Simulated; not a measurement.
# Ho2Te6Br, PBE: a self-consistent calculation at fixed positions

Program: an electronic-structure code (development build), plane waves with its own PAW datasets. The cell is a crystal's, with a point defect. It was generated, and needn't be a real material.

## Input

Lengths are in Å, energies in eV and positions fractional. Keys for the starting density, mixing and convergence are left out.

```yaml
crystal:
  lattice:
    - [4.293709, -0.013893, -0.005032]
    - [2.187862, -12.774826, 0.008194]
    - [0.005034, 0.00363, -4.373668]
  atoms:
    - { symbol: Ho, position: [0.093874, 0.654127, 0.725836] }
    - { symbol: Ho, position: [0.862502, 0.335934, 0.223783] }
    - { symbol: Te, position: [0.287928, 0.403666, 0.768536] }
    - { symbol: Te, position: [0.693467, 0.581408, 0.208249] }
    - { symbol: Te, position: [0.456412, 0.140588, 0.241559] }
    - { symbol: Te, position: [0.528241, 0.845688, 0.699137] }
    - { symbol: Te, position: [0.002121, 0.854538, 0.236972] }
    - { symbol: Te, position: [0.983, 0.145552, 0.744532] }
    - { symbol: Br, position: [0.67949, 0.977826, 0.036489] }
kpoints:
  mp_grid: { grid: [4, 2, 4], shift: [0.0, 0.5, 0.0] }
magnetization:
  spin_polarized: false
scf:
  occupations: { method: fermi_dirac }
  lower_state_search: "off"
hamiltonian:
  pseudopotentials: { kind: paw }
  xc: pbe
basis:
  ecutwfc: 420
```

## Result

- Free energy: -67295.1997 eV per cell, -7477.2444 eV per atom (its zero depends on the PAW datasets)
- Energy extrapolated to zero smearing: -67294.4727 eV per cell
- Valence electrons: 145
- k-points at the start of the run: 16
- Spin: not polarised

Electrons near each atom are the smooth valence density's integral over a sphere (radii in Å: Ho 1.40, Te 1.40, Br 1.40). The spheres may overlap, only waves up to 11 Å⁻¹ are summed, and the values aren't ionic charges.

| Atom | Electrons |
|---|---|
| Ho 1 | 18.92 |
| Ho 2 | 18.94 |
| Te 3 | 14.19 |
| Te 4 | 14.19 |
| Te 5 | 14.27 |
| Te 6 | 14.29 |
| Te 7 | 14.52 |
| Te 8 | 14.14 |
| Br 9 | 6.94 |

Long-wave Fourier components of the smooth valence density, as its integral over the cell times exp(-iG·r), in electrons:

| h k l | d, Å | Re | Im |
|---|---|---|---|
| 0 1 0 | 12.768 | -4.31 | -0.22 |
| 0 2 0 | 6.384 | -12.6 | 1.06 |
| 0 0 1 | 4.374 | 6.53 | -1.09 |
| 0 3 0 | 4.256 | -5.22 | 2.33 |
| 1 1 0 | 4.239 | -6.08 | 2.76 |
| 1 0 0 | 4.230 | 15.9 | 6.85 |
| 0 1 -1 | 4.140 | 13.0 | -2.88 |
| 0 1 1 | 4.136 | -15.2 | -8.00 |
| 1 2 0 | 3.844 | -17.3 | -0.39 |
| 1 -1 0 | 3.824 | -10.5 | 1.33 |
| 0 2 -1 | 3.611 | -3.07 | 3.99 |
| 0 2 1 | 3.605 | 14.9 | -0.82 |
| 1 3 0 | 3.297 | -0.16 | 5.72 |
| 1 -2 0 | 3.276 | -8.73 | 3.80 |

This state isn't known to be the ground state.
